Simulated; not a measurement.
# Li4Zn2Sn2Se8, r2SCAN: a self-consistent calculation at fixed positions

Program: an electronic-structure code (development build), plane waves with its own PAW datasets. The cell is strained, with displaced atoms. It was generated, and needn't be a real material.

## Input

Lengths are in Å, energies in eV and positions fractional. Keys for the starting density, mixing and convergence are left out.

```yaml
crystal:
  lattice:
    - [6.64647, -0.002445, 0.047493]
    - [-0.002572, 6.999361, 0.065276]
    - [0.051917, 0.077286, 8.219855]
  atoms:
    - { symbol: Li, position: [0.378905, 0.151963, 0.350358] }
    - { symbol: Li, position: [0.881911, 0.835964, 0.858967] }
    - { symbol: Li, position: [0.370948, 0.669469, 0.09386] }
    - { symbol: Li, position: [0.875546, 0.328556, 0.589824] }
    - { symbol: Zn, position: [0.381989, 0.662406, 0.612239] }
    - { symbol: Zn, position: [0.863594, 0.321154, 0.123031] }
    - { symbol: Sn, position: [0.866298, 0.822852, 0.360271] }
    - { symbol: Sn, position: [0.366986, 0.177345, 0.873691] }
    - { symbol: Se, position: [0.488667, 0.811818, 0.37592] }
    - { symbol: Se, position: [0.989945, 0.176669, 0.86317] }
    - { symbol: Se, position: [0.492364, 0.34842, 0.606178] }
    - { symbol: Se, position: [0.989248, 0.648745, 0.104066] }
    - { symbol: Se, position: [0.491026, 0.83709, 0.8583] }
    - { symbol: Se, position: [0.983383, 0.175521, 0.356661] }
    - { symbol: Se, position: [0.005587, 0.671893, 0.606082] }
    - { symbol: Se, position: [0.4934, 0.333933, 0.106879] }
kpoints:
  mp_grid: { grid: [3, 3, 3], shift: [0.0, 0.0, 0.5] }
magnetization:
  spin_polarized: false
scf:
  occupations: { method: fermi_dirac }
  lower_state_search: "off"
hamiltonian:
  pseudopotentials: { kind: paw }
  xc: r2scan
basis:
  ecutwfc: 500
```

## Result

- Free energy: -63388.7435 eV per cell, -3961.7965 eV per atom (its zero depends on the PAW datasets)
- Energy extrapolated to zero smearing: -63388.7435 eV per cell
- Valence electrons: 192
- k-points at the start of the run: 14
- Spin: not polarised

Electrons near each atom are the smooth valence density's integral over a sphere (radii in Å: Li 1.40, Zn 1.40, Sn 1.40, Se 1.40). The spheres may overlap, only waves up to 11 Å⁻¹ are summed, and the values aren't ionic charges.

| Atom | Electrons |
|---|---|
| Li 1 | 2.76 |
| Li 2 | 2.81 |
| Li 3 | 2.86 |
| Li 4 | 2.90 |
| Zn 5 | 11.46 |
| Zn 6 | 11.38 |
| Sn 7 | 12.29 |
| Sn 8 | 12.34 |
| Se 9 | 15.22 |
| Se 10 | 15.13 |
| Se 11 | 15.14 |
| Se 12 | 15.11 |
| Se 13 | 15.13 |
| Se 14 | 15.17 |
| Se 15 | 15.15 |
| Se 16 | 15.22 |

Long-wave Fourier components of the smooth valence density, as the integral over the cell of the density times exp(-iG·r), in electrons:

| h k l | d, Å | Re | Im |
|---|---|---|---|
| 0 0 1 | 8.218 | -0.33 | -0.55 |
| 0 1 0 | 6.998 | -4.58 | -0.46 |
| 1 0 0 | 6.646 | -0.91 | 0.58 |
| 0 1 1 | 5.378 | 1.68 | -23.2 |
| 0 1 -1 | 5.280 | 1.56 | -25.6 |
| 1 0 1 | 5.202 | 20.9 | -17.3 |
| 1 0 -1 | 5.134 | -17.3 | 17.4 |
| 1 -1 0 | 4.821 | 0.29 | 2.93 |
| 1 1 0 | 4.817 | 1.94 | -1.30 |
| 1 1 1 | 4.197 | -10.8 | -6.40 |
| 1 -1 -1 | 4.164 | -7.79 | -10.4 |
| 1 -1 1 | 4.153 | -7.89 | -9.35 |
| 1 1 -1 | 4.115 | -10.1 | -5.45 |
| 0 0 2 | 4.109 | 5.41 | 1.46 |

This state isn't known to be the ground state.
